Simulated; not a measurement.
# Y2Br3, r2SCAN: a self-consistent calculation at fixed positions

Program: an electronic-structure code (development build), plane waves with its own PAW datasets. The cell is a crystal's, with a point defect. It was generated, and needn't be a real material.

## Input

Lengths are in Å, energies in eV and positions fractional. Keys for the starting density, mixing and convergence are left out.

```yaml
crystal:
  lattice:
    - [-0.014252, 0.09095, 6.21733]
    - [3.782551, -3.729083, 3.044191]
    - [3.76186, 3.69414, -3.06166]
  atoms:
    - { symbol: "Y", position: [0.278187, 0.010647, 0.011047] }
    - { symbol: "Y", position: [0.807934, 0.959466, 0.947782] }
    - { symbol: Br, position: [0.630774, 0.493463, 0.784712] }
    - { symbol: Br, position: [0.12425, 0.231815, 0.503487] }
    - { symbol: Br, position: [0.31602, 0.500462, 0.146413] }
kpoints:
  mp_grid: { grid: [4, 4, 4], shift: [0.5, 0.0, 0.0] }
magnetization:
  spin_polarized: false
scf:
  occupations: { method: fermi_dirac }
  lower_state_search: "off"
hamiltonian:
  pseudopotentials: { kind: paw }
  xc: r2scan
basis:
  ecutwfc: 500
```

## Result

- Free energy: -16103.3995 eV per cell, -3220.6799 eV per atom (its zero depends on the PAW datasets)
- Energy extrapolated to zero smearing: -16103.3568 eV per cell
- Valence electrons: 43
- k-points at the start of the run: 32
- Spin: not polarised

Electrons near each atom are the smooth valence density's integral over a sphere (radii in Å: Y 1.40, Br 1.40). The spheres may overlap, only waves up to 11 Å⁻¹ are summed, and the values aren't ionic charges.

| Atom | Electrons |
|---|---|
| Y 1 | 8.82 |
| Y 2 | 8.82 |
| Br 3 | 6.08 |
| Br 4 | 6.04 |
| Br 5 | 6.12 |

Long-wave Fourier components of the smooth valence density, as the integral over the cell of the density times exp(-iG·r), in electrons:

| h k l | d, Å | Re | Im |
|---|---|---|---|
| 0 1 0 | 5.348 | 6.03 | -4.03 |
| 0 0 1 | 5.299 | 14.9 | 3.18 |
| 1 0 0 | 4.859 | -0.37 | -4.85 |
| 1 0 -1 | 4.807 | 5.63 | 1.47 |
| 1 1 0 | 4.787 | 1.56 | -2.62 |
| 1 1 -1 | 4.721 | -0.22 | 3.41 |
| 0 1 1 | 3.772 | 8.55 | 6.07 |
| 0 1 -1 | 3.756 | 9.13 | 4.25 |
| 2 1 -1 | 3.108 | 0.82 | 6.68 |
| 1 -1 0 | 3.002 | 7.78 | 1.23 |
| 1 -1 -1 | 2.993 | -1.26 | -3.84 |
| 1 0 1 | 2.979 | -8.22 | 0.17 |
| 1 1 1 | 2.966 | 4.13 | 4.59 |
| 1 2 0 | 2.950 | -7.89 | 1.07 |

This state isn't known to be the ground state.
